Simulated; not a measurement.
# Ni2O4Ag4, r2SCAN +U: a self-consistent calculation at fixed positions

Program: an electronic-structure code (development build), plane waves with its own PAW datasets. The cell matches entry 1509682 of the Crystallography Open Database, at 0.989 times its volume per atom.

## Input

Lengths are in Å, energies in eV and positions fractional. Keys for the starting density, mixing and convergence are left out.

```yaml
crystal:
  lattice:
    - [4.19233317, 1.45225154, -8.00190646]
    - [2.51539592, -1.45225154, 0.0]
    - [0.83845866, 1.45225154, 8.00190646]
  atoms:
    - { symbol: Ni, position: [0.0, 0.0, 0.0] }
    - { symbol: Ni, position: [0.5, 0.0, 0.5] }
    - { symbol: O, position: [0.13135, 0.3894, 0.25805] }
    - { symbol: O, position: [0.63135, 0.3894, 0.75805] }
    - { symbol: O, position: [0.36865, 0.6106, 0.24195] }
    - { symbol: O, position: [0.86865, 0.6106, 0.74195] }
    - { symbol: Ag, position: [0.216115, 0.7911, 0.574985] }
    - { symbol: Ag, position: [0.716115, 0.7911, 0.074985] }
    - { symbol: Ag, position: [0.283885, 0.2089, 0.925015] }
    - { symbol: Ag, position: [0.783885, 0.2089, 0.425015] }
kpoints:
  mp_grid: { grid: [4, 7, 4], shift: [0.0, 0.0, 0.0] }
magnetization:
  spin_polarized: true
scf:
  occupations: { method: fermi_dirac }
hamiltonian:
  pseudopotentials: { kind: paw }
  xc: r2scan
  hubbard:
    projectors: all-electron-ortho-atomic
    sites: [{ species: Ni, l: d, u_eff: 4.02 }]
basis:
  ecutwfc: 500
```

## Result

- Free energy: -44373.7600 eV per cell, -4437.3760 eV per atom (its zero depends on the PAW datasets)
- Energy extrapolated to zero smearing: -44373.7058 eV per cell
- Valence electrons: 136
- k-points at the start of the run: 58
- Spin: collinear
- Total spin moment of the cell: about 2.4 μB

Electrons near each atom are the smooth valence density's integral over a sphere (radii in Å: Ni 1.38, O 0.95, Ag 1.40). The spheres may overlap, only waves up to 11 Å⁻¹ are summed, and the values aren't ionic charges. The spin moments are the program's own, from other spheres that don't overlap.

| Atom | Electrons | Spin moment, μB |
|---|---|---|
| Ni 1 | 18.35 | 1.37 |
| Ni 2 | 18.35 | 1.37 |
| O 3 | 5.69 | -0.13 |
| O 4 | 5.69 | -0.13 |
| O 5 | 5.69 | -0.13 |
| O 6 | 5.69 | -0.13 |
| Ag 7 | 18.07 | -0.01 |
| Ag 8 | 18.07 | -0.01 |
| Ag 9 | 18.07 | -0.01 |
| Ag 10 | 18.07 | -0.01 |

Long-wave Fourier components of the smooth valence density, as the integral over the cell of the density times exp(-iG·r), in electrons:

| h k l | d, Å | Re | Im |
|---|---|---|---|
| 1 0 -1 | 8.002 | 5.42 | 0.00 |
| 2 0 -2 | 4.001 | 17.9 | 0.00 |
| 3 0 -3 | 2.667 | 53.9 | 0.00 |
| 2 1 0 | 2.502 | 22.8 | 0.00 |
| 0 1 0 | 2.502 | 23.6 | 0.00 |
| 1 0 1 | 2.502 | 23.6 | 0.00 |
| 1 1 1 | 2.462 | -10.2 | 0.00 |
| 1 1 -1 | 2.462 | -16.0 | 0.00 |
| 2 0 0 | 2.462 | -16.0 | 0.00 |
| 3 1 -1 | 2.320 | 35.5 | 0.00 |
| 1 -1 -1 | 2.320 | 32.6 | 0.00 |
| 0 0 2 | 2.320 | 32.6 | 0.00 |
| 0 1 2 | 2.228 | 70.1 | 0.00 |
| 2 1 -2 | 2.228 | 66.4 | 0.00 |

This state isn't known to be the ground state.
